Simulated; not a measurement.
# Pd4Ge2Eu4, PBE: a self-consistent calculation at fixed positions

Program: an electronic-structure code (development build), plane waves with its own PAW datasets. The cell is a known structure type with other elements put in, at an estimated volume. It was generated, and needn't be a real material.

## Input

Lengths are in Å, energies in eV and positions fractional. Keys for the starting density, mixing and convergence are left out.

```yaml
crystal:
  lattice:
    - [-5.29367661, 0.0, 2.94032802]
    - [0.0, 0.0, 5.88065704]
    - [0.0, 8.09995141, 2.94032802]
  atoms:
    - { symbol: Pd, position: [0.82116, 0.56043, 0.25272] }
    - { symbol: Pd, position: [0.17884, 0.63431, 0.74728] }
    - { symbol: Pd, position: [0.67884, 0.63159, 0.75272] }
    - { symbol: Pd, position: [0.32116, 0.06315, 0.24728] }
    - { symbol: Ge, position: [0.0, 0.3574, 0.0] }
    - { symbol: Ge, position: [0.5, 0.6074, 0.5] }
    - { symbol: Eu, position: [0.83136, 0.97979, 0.40606] }
    - { symbol: Eu, position: [0.16864, 0.21721, 0.59394] }
    - { symbol: Eu, position: [0.66864, 0.06115, 0.90606] }
    - { symbol: Eu, position: [0.33136, 0.63585, 0.09394] }
kpoints:
  mp_grid: { grid: [4, 4, 3], shift: [0.5, 0.0, 0.5] }
magnetization:
  spin_polarized: true
scf:
  occupations: { method: fermi_dirac }
hamiltonian:
  pseudopotentials: { kind: paw }
  xc: pbe
basis:
  ecutwfc: 420
```

## Result

- Free energy: -71554.9082 eV per cell, -7155.4908 eV per atom (its zero depends on the PAW datasets)
- Energy extrapolated to zero smearing: -71554.7279 eV per cell
- Valence electrons: 168
- k-points at the start of the run: 16
- Spin: collinear
- Total spin moment of the cell: about 28.1 μB

Electrons near each atom are the smooth valence density's integral over a sphere (radii in Å: Pd 1.40, Ge 1.40, Eu 1.40). The spheres may overlap, only waves up to 11 Å⁻¹ are summed, and the values aren't ionic charges. The spin moments are the program's own, from other spheres that don't overlap.

| Atom | Electrons | Spin moment, μB |
|---|---|---|
| Pd 1 | 17.25 | -0.04 |
| Pd 2 | 17.25 | -0.04 |
| Pd 3 | 17.25 | -0.04 |
| Pd 4 | 17.25 | -0.04 |
| Ge 5 | 12.86 | -0.04 |
| Ge 6 | 12.86 | -0.04 |
| Eu 7 | 14.74 | 6.79 |
| Eu 8 | 14.74 | 6.79 |
| Eu 9 | 14.74 | 6.79 |
| Eu 10 | 14.74 | 6.79 |

Long-wave Fourier components of the smooth valence density, as its integral over the cell times exp(-iG·r), in electrons:

| h k l | d, Å | Re | Im |
|---|---|---|---|
| 1 1 0 | 4.900 | -14.2 | -17.9 |
| 1 1 1 | 4.900 | -17.9 | 14.2 |
| 0 1 0 | 4.900 | -17.9 | 14.2 |
| 0 1 1 | 4.900 | -14.2 | -17.9 |
| 1 0 1 | 4.431 | 2.18 | 0.00 |
| 1 0 -1 | 4.431 | 2.18 | 0.00 |
| 0 0 2 | 4.050 | -15.5 | 0.00 |
| 0 1 2 | 3.723 | 9.30 | 0.62 |
| 0 1 -1 | 3.723 | -0.62 | 9.29 |
| 1 1 2 | 3.723 | -0.62 | 9.30 |
| 1 1 -1 | 3.723 | 9.29 | 0.62 |
| 1 0 2 | 3.217 | -34.7 | 0.00 |
| 1 0 -2 | 3.217 | 34.7 | 0.00 |
| 2 1 0 | 2.975 | -15.9 | -4.29 |

This state isn't known to be the ground state.
